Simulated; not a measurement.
# SrBi2NiO5, r2SCAN: a self-consistent calculation at fixed positions

Program: an electronic-structure code (development build), plane waves with its own PAW datasets. The cell is a known structure type with other elements put in, at an estimated volume. It was generated, and needn't be a real material.

## Input

Lengths are in Å, energies in eV and positions fractional. Keys for the starting density, mixing and convergence are left out.

```yaml
crystal:
  lattice:
    - [0.0, 5.782045, 0.0]
    - [3.754749, 0.0, 0.0]
    - [1.877375, 2.891022, -5.685011]
  atoms:
    - { symbol: Sr, position: [0.0, 0.0, 0.0] }
    - { symbol: Bi, position: [0.7027, 0.2027, 0.5946] }
    - { symbol: Bi, position: [0.2973, 0.7973, 0.4054] }
    - { symbol: Ni, position: [0.5, 0.5, 0.0] }
    - { symbol: O, position: [0.112, 0.354, 0.292] }
    - { symbol: O, position: [0.596, 0.354, 0.292] }
    - { symbol: O, position: [0.888, 0.646, 0.708] }
    - { symbol: O, position: [0.404, 0.646, 0.708] }
    - { symbol: O, position: [0.5, 0.0, 0.0] }
kpoints:
  mp_grid: { grid: [4, 5, 3], shift: [0.5, 0.5, 0.5] }
magnetization:
  spin_polarized: false
scf:
  occupations: { method: fermi_dirac, width: 0.0103 }
  lower_state_search: "off"
hamiltonian:
  pseudopotentials: { kind: paw }
  xc: r2scan
basis:
  ecutwfc: 500
```

## Result

- Free energy: -37064.6708 eV per cell, -4118.2968 eV per atom (its zero depends on the PAW datasets)
- Energy extrapolated to zero smearing: -37064.6700 eV per cell
- Valence electrons: 88
- k-points at the start of the run: 30
- Spin: not polarised

Electrons near each atom are the smooth valence density's integral over a sphere (radii in Å: Sr 1.40, Bi 1.40, Ni 1.38, O 0.95). The spheres may overlap, only waves up to 11 Å⁻¹ are summed, and the values aren't ionic charges.

| Atom | Electrons |
|---|---|
| Sr 1 | 7.93 |
| Bi 2 | 12.75 |
| Bi 3 | 12.75 |
| Ni 4 | 18.14 |
| O 5 | 5.67 |
| O 6 | 5.67 |
| O 7 | 5.67 |
| O 8 | 5.67 |
| O 9 | 5.80 |

Long-wave Fourier components of the smooth valence density, as its integral over the cell times exp(-iG·r), in electrons:

| h k l | d, Å | Re | Im |
|---|---|---|---|
| 0 0 1 | 5.685 | 3.80 | 0.00 |
| 1 0 0 | 5.154 | -21.9 | 0.00 |
| 1 0 1 | 5.154 | -21.9 | 0.00 |
| 0 1 0 | 3.565 | -10.9 | 0.00 |
| 0 1 1 | 3.565 | -10.9 | 0.00 |
| 1 0 -1 | 3.170 | 0.15 | 0.00 |
| 1 0 2 | 3.170 | 0.15 | 0.00 |
| 1 1 1 | 3.149 | -1.65 | 0.00 |
| 1 -1 0 | 3.149 | -1.65 | 0.00 |
| 2 0 1 | 2.891 | 19.5 | 0.00 |
| 0 0 2 | 2.842 | 12.4 | 0.00 |
| 1 1 0 | 2.755 | 24.6 | 0.00 |
| 1 -1 1 | 2.755 | 24.6 | 0.00 |
| 1 -1 -1 | 2.755 | 24.6 | 0.00 |

This state isn't known to be the ground state.
